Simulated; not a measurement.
# ZnO2Dy2, HSE06: a self-consistent calculation at fixed positions

Program: an electronic-structure code (development build), plane waves with its own PAW datasets. The cell is a known structure type with other elements put in, at an estimated volume. It was generated, and needn't be a real material.

## Input

Lengths are in Å, energies in eV and positions fractional. Keys for the starting density, mixing and convergence are left out.

```yaml
crystal:
  lattice:
    - [1.859392, 3.220558, 0.0]
    - [-1.859392, 3.220558, 0.0]
    - [0.0, 0.0, 6.415748]
  atoms:
    - { symbol: Zn, position: [0.0, 0.0, 0.0] }
    - { symbol: O, position: [0.3333, 0.3334, 0.64] }
    - { symbol: O, position: [0.6667, 0.6666, 0.36] }
    - { symbol: Dy, position: [0.3333, 0.3334, 0.29], spin: 5.0 }
    - { symbol: Dy, position: [0.6667, 0.6666, 0.71], spin: 5.0 }
kpoints:
  mp_grid: { grid: [3, 3, 2], shift: [0, 0, 0] }
magnetization:
  spin_polarized: true
scf:
  occupations: { method: fermi_dirac }
hamiltonian:
  pseudopotentials: { kind: paw }
  xc: hse06
basis:
  ecutwfc: 420
```

## Result

The hybrid ran on the mesh above. Its free energy and density were then corrected to a 6×6×3 mesh, by adding the change that a PBE run showed between the two meshes.

- Free energy: -25671.2841 eV per cell, -5134.2568 eV per atom (its zero depends on the PAW datasets)
- Valence electrons: 64
- k-points at the start of the run: 8
- Spin: collinear
- Total spin moment of the cell: about 9.5 μB

Electrons near each atom are the smooth valence density's integral over a sphere (radii in Å: Zn 1.40, O 0.95, Dy 1.40). The spheres may overlap, only waves up to 11 Å⁻¹ are summed, and the values aren't ionic charges. The spin moments are the program's own, from other spheres that don't overlap.

| Atom | Electrons | Spin moment, μB |
|---|---|---|
| Zn 1 | 11.40 | -0.07 |
| O 2 | 5.82 | -0.04 |
| O 3 | 5.82 | -0.04 |
| Dy 4 | 18.03 | 4.91 |
| Dy 5 | 18.03 | 4.91 |

Long-wave Fourier components of the smooth valence density, as its integral over the cell times exp(-iG·r), in electrons:

| h k l | d, Å | Re | Im |
|---|---|---|---|
| 0 0 1 | 6.416 | -4.91 | 0.00 |
| 0 1 0 | 3.221 | -9.22 | 0.00 |
| 1 0 0 | 3.221 | -9.25 | 0.00 |
| 1 1 0 | 3.221 | -9.25 | 0.00 |
| 0 0 2 | 3.208 | -15.9 | 0.00 |
| 0 1 1 | 2.878 | -0.31 | 0.00 |
| 0 1 -1 | 2.878 | 28.7 | 0.00 |
| 1 0 1 | 2.878 | -0.33 | 0.00 |
| 1 0 -1 | 2.878 | 28.6 | 0.00 |
| 1 1 1 | 2.878 | 28.6 | 0.00 |
| 1 1 -1 | 2.878 | -0.33 | 0.00 |
| 0 1 2 | 2.273 | 18.6 | 0.00 |
| 0 1 -2 | 2.273 | 14.2 | 0.00 |
| 1 0 2 | 2.273 | 18.5 | 0.00 |

A later search on this cell and these settings reached a state 15 meV per atom lower, so the state above isn't the ground state. A hybrid can settle in a wrong state on a partly filled d or f shell, so these values are doubtful.
